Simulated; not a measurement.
# Cu4Pb2O4, PBE +U: a self-consistent calculation at fixed positions

Program: an electronic-structure code (development build), plane waves with its own PAW datasets. The cell matches entry 1535315 of the Crystallography Open Database, at 1.020 times its volume per atom.

## Input

Lengths are in Å, energies in eV and positions fractional. Keys for the starting density, mixing and convergence are left out.

```yaml
crystal:
  lattice:
    - [4.13906663, 4.17274295, 0.0]
    - [4.13906663, -4.17274295, 0.0]
    - [4.10045715, 0.0, -4.45592609]
  atoms:
    - { symbol: Cu, position: [0.0, 0.0, 0.0] }
    - { symbol: Cu, position: [0.0, 0.0, 0.5] }
    - { symbol: Pb, position: [0.3725, 0.6275, 0.75] }
    - { symbol: Pb, position: [0.6275, 0.3725, 0.25] }
    - { symbol: O, position: [0.3541, 0.9875, 0.7899] }
    - { symbol: O, position: [0.0125, 0.6459, 0.7101] }
    - { symbol: O, position: [0.6459, 0.0125, 0.2101] }
    - { symbol: O, position: [0.9875, 0.3541, 0.2899] }
    - { symbol: Cu, position: [0.5, 0.0, 0.0] }
    - { symbol: Cu, position: [0.0, 0.5, 0.5] }
kpoints:
  mp_grid: { grid: [4, 4, 4], shift: [0.5, 0.5, 0.5] }
magnetization:
  spin_polarized: true
scf:
  occupations: { method: fermi_dirac, width: 0.0103 }
hamiltonian:
  pseudopotentials: { kind: paw }
  xc: pbe
  hubbard:
    projectors: all-electron-ortho-atomic
    sites: [{ species: Cu, l: d, u: 5.51, j: 0.58 }]
basis:
  ecutwfc: 420
```

## Result

- Free energy: -52577.5457 eV per cell, -5257.7546 eV per atom (its zero depends on the PAW datasets)
- Energy extrapolated to zero smearing: -52577.5457 eV per cell
- Valence electrons: 128
- k-points at the start of the run: 20
- Spin: collinear, with every site's spin moment under 0.01 μB

Electrons near each atom are the smooth valence density's integral over a sphere (radii in Å: Cu 1.40, Pb 1.40, O 0.95). The spheres may overlap, only waves up to 11 Å⁻¹ are summed, and the values aren't ionic charges.

| Atom | Electrons |
|---|---|
| Cu 1 | 18.89 |
| Cu 2 | 18.89 |
| Pb 3 | 11.93 |
| Pb 4 | 11.93 |
| O 5 | 5.67 |
| O 6 | 5.67 |
| O 7 | 5.67 |
| O 8 | 5.67 |
| Cu 9 | 18.93 |
| Cu 10 | 18.93 |

Long-wave Fourier components of the smooth valence density, as the integral over the cell of the density times exp(-iG·r), in electrons:

| h k l | d, Å | Re | Im |
|---|---|---|---|
| 0 1 0 | 4.920 | 23.4 | 0.00 |
| 1 0 0 | 4.920 | 23.4 | 0.00 |
| 0 1 1 | 4.893 | 13.9 | 0.00 |
| 1 0 1 | 4.893 | -13.9 | 0.00 |
| 1 -1 0 | 4.173 | -14.4 | 0.00 |
| 1 -1 -1 | 3.046 | 2.18 | 0.00 |
| 1 -1 1 | 3.046 | -2.18 | 0.00 |
| 1 1 0 | 3.046 | 5.39 | 0.00 |
| 1 1 2 | 3.019 | 0.61 | 0.00 |
| 0 2 1 | 2.938 | 24.2 | 0.00 |
| 2 0 1 | 2.938 | -24.2 | 0.00 |
| 0 1 -1 | 2.658 | 46.9 | 0.00 |
| 1 0 -1 | 2.658 | -46.9 | 0.00 |
| 0 1 2 | 2.645 | 36.5 | 0.00 |

This state isn't known to be the ground state.
